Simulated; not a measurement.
# K2Li2S2O7, PBEsol: a self-consistent calculation at fixed positions

Program: an electronic-structure code (development build), plane waves with its own PAW datasets. The cell is a crystal's, with a point defect. It was generated, and needn't be a real material.

## Input

Lengths are in Å, energies in eV and positions fractional. Keys for the starting density, mixing and convergence are left out.

```yaml
crystal:
  lattice:
    - [2.58975, 4.691318, 0.014717]
    - [-2.535041, 4.659732, -0.077324]
    - [0.152995, -0.060084, 9.015668]
  atoms:
    - { symbol: K, position: [0.013394, 0.997829, 0.002488] }
    - { symbol: K, position: [0.992806, 0.003351, 0.495784] }
    - { symbol: Li, position: [0.332555, 0.325731, 0.305805] }
    - { symbol: Li, position: [0.650206, 0.676362, 0.810286] }
    - { symbol: S, position: [0.339468, 0.322952, 0.707572] }
    - { symbol: S, position: [0.669895, 0.674147, 0.197686] }
    - { symbol: O, position: [0.3462, 0.325314, 0.547131] }
    - { symbol: O, position: [0.669995, 0.680665, 0.041209] }
    - { symbol: O, position: [0.365255, 0.058057, 0.7664] }
    - { symbol: O, position: [0.929723, 0.438625, 0.255356] }
    - { symbol: O, position: [0.570542, 0.352954, 0.76332] }
    - { symbol: O, position: [0.634362, 0.939436, 0.260227] }
    - { symbol: O, position: [0.081885, 0.565753, 0.75452] }
kpoints:
  mp_grid: { grid: [4, 4, 2], shift: [0.0, 0.5, 0.5] }
magnetization:
  spin_polarized: false
scf:
  occupations: { method: fermi_dirac }
  lower_state_search: "off"
hamiltonian:
  pseudopotentials: { kind: paw }
  xc: pbesol
basis:
  ecutwfc: 420
```

## Result

- Free energy: -9137.2821 eV per cell, -702.8679 eV per atom (its zero depends on the PAW datasets)
- Energy extrapolated to zero smearing: -9137.2821 eV per cell
- Valence electrons: 78
- k-points at the start of the run: 16
- Spin: not polarised

Electrons near each atom are the smooth valence density's integral over a sphere (radii in Å: K 1.40, Li 1.40, S 1.32, O 0.95). The spheres may overlap, only waves up to 11 Å⁻¹ are summed, and the values aren't ionic charges.

| Atom | Electrons |
|---|---|
| K 1 | 7.79 |
| K 2 | 7.78 |
| Li 3 | 3.22 |
| Li 4 | 3.41 |
| S 5 | 11.62 |
| S 6 | 10.13 |
| O 7 | 5.99 |
| O 8 | 6.03 |
| O 9 | 6.00 |
| O 10 | 6.07 |
| O 11 | 6.04 |
| O 12 | 6.06 |
| O 13 | 6.18 |

Long-wave Fourier components of the smooth valence density, as its integral over the cell times exp(-iG·r), in electrons:

| h k l | d, Å | Re | Im |
|---|---|---|---|
| 0 0 1 | 9.011 | 1.18 | 5.69 |
| 1 1 0 | 4.675 | -10.5 | 2.64 |
| 1 0 0 | 4.516 | -1.32 | 2.04 |
| 0 0 2 | 4.505 | -14.0 | -3.39 |
| 0 1 0 | 4.469 | -0.03 | -3.88 |
| 1 1 -1 | 4.173 | 10.1 | -17.3 |
| 1 1 1 | 4.127 | -10.9 | -7.05 |
| 1 0 1 | 4.077 | 14.7 | 4.64 |
| 0 1 -1 | 4.064 | -8.87 | 15.2 |
| 1 0 -1 | 3.998 | -15.2 | 15.5 |
| 0 1 1 | 3.946 | 8.58 | 8.44 |
| 1 1 -2 | 3.267 | 20.2 | -4.34 |
| 0 1 -2 | 3.233 | 12.6 | 0.80 |
| 1 0 2 | 3.229 | 12.4 | 0.26 |

This state isn't known to be the ground state.
